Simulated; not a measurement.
# Na2TeC2, revPBE: a self-consistent calculation at fixed positions

Program: an electronic-structure code (development build), plane waves with its own PAW datasets. The cell is strained, with displaced atoms. It was generated, and needn't be a real material.

## Input

Lengths are in Å, energies in eV and positions fractional. Keys for the starting density, mixing and convergence are left out.

```yaml
crystal:
  lattice:
    - [-2.928007, 2.901474, 2.936118]
    - [2.980692, -3.007411, 3.094705]
    - [2.920029, 2.999434, -3.042032]
  atoms:
    - { symbol: Na, position: [0.750644, 0.282595, 0.528178] }
    - { symbol: Na, position: [0.253567, 0.769774, 0.511935] }
    - { symbol: Te, position: [0.535286, 0.533676, 0.027686] }
    - { symbol: C, position: [0.909831, 0.907363, 0.973145] }
    - { symbol: C, position: [0.114346, 0.11436, 0.003384] }
kpoints:
  mp_grid: { grid: [4, 4, 4], shift: [0.0, 0.0, 0.0] }
magnetization:
  spin_polarized: false
scf:
  occupations: { method: fermi_dirac }
  lower_state_search: "off"
hamiltonian:
  pseudopotentials: { kind: paw }
  xc: revpbe
basis:
  ecutwfc: 420
```

## Result

- Free energy: -10464.8915 eV per cell, -2092.9783 eV per atom (its zero depends on the PAW datasets)
- Energy extrapolated to zero smearing: -10464.8915 eV per cell
- Valence electrons: 42
- k-points at the start of the run: 36
- Spin: not polarised

Electrons near each atom are the smooth valence density's integral over a sphere (radii in Å: Na 1.40, Te 1.40, C 1.06). The spheres may overlap, only waves up to 11 Å⁻¹ are summed, and the values aren't ionic charges.

| Atom | Electrons |
|---|---|
| Na 1 | 8.18 |
| Na 2 | 8.18 |
| Te 3 | 14.09 |
| C 4 | 4.44 |
| C 5 | 4.44 |

Long-wave Fourier components of the smooth valence density, as its integral over the cell times exp(-iG·r), in electrons:

| h k l | d, Å | Re | Im |
|---|---|---|---|
| 0 1 -1 | 4.292 | -6.92 | -0.30 |
| 0 1 0 | 4.254 | -7.36 | 2.27 |
| 1 0 -1 | 4.180 | -5.74 | -0.12 |
| 1 -1 0 | 4.176 | 3.50 | -2.41 |
| 0 0 1 | 4.167 | 3.22 | 0.29 |
| 1 0 0 | 4.143 | -6.74 | 2.22 |
| 1 1 -1 | 3.014 | -2.17 | -2.20 |
| 1 -1 -1 | 2.950 | 26.2 | 4.68 |
| 1 -1 1 | 2.949 | 26.7 | -1.00 |
| 0 2 -1 | 2.489 | 21.0 | -4.69 |
| 1 1 -2 | 2.457 | 21.5 | -0.24 |
| 1 -2 1 | 2.454 | -4.96 | 0.09 |
| 1 -2 0 | 2.447 | -3.49 | -0.97 |
| 0 1 -2 | 2.436 | -3.52 | -1.63 |

This state isn't known to be the ground state.
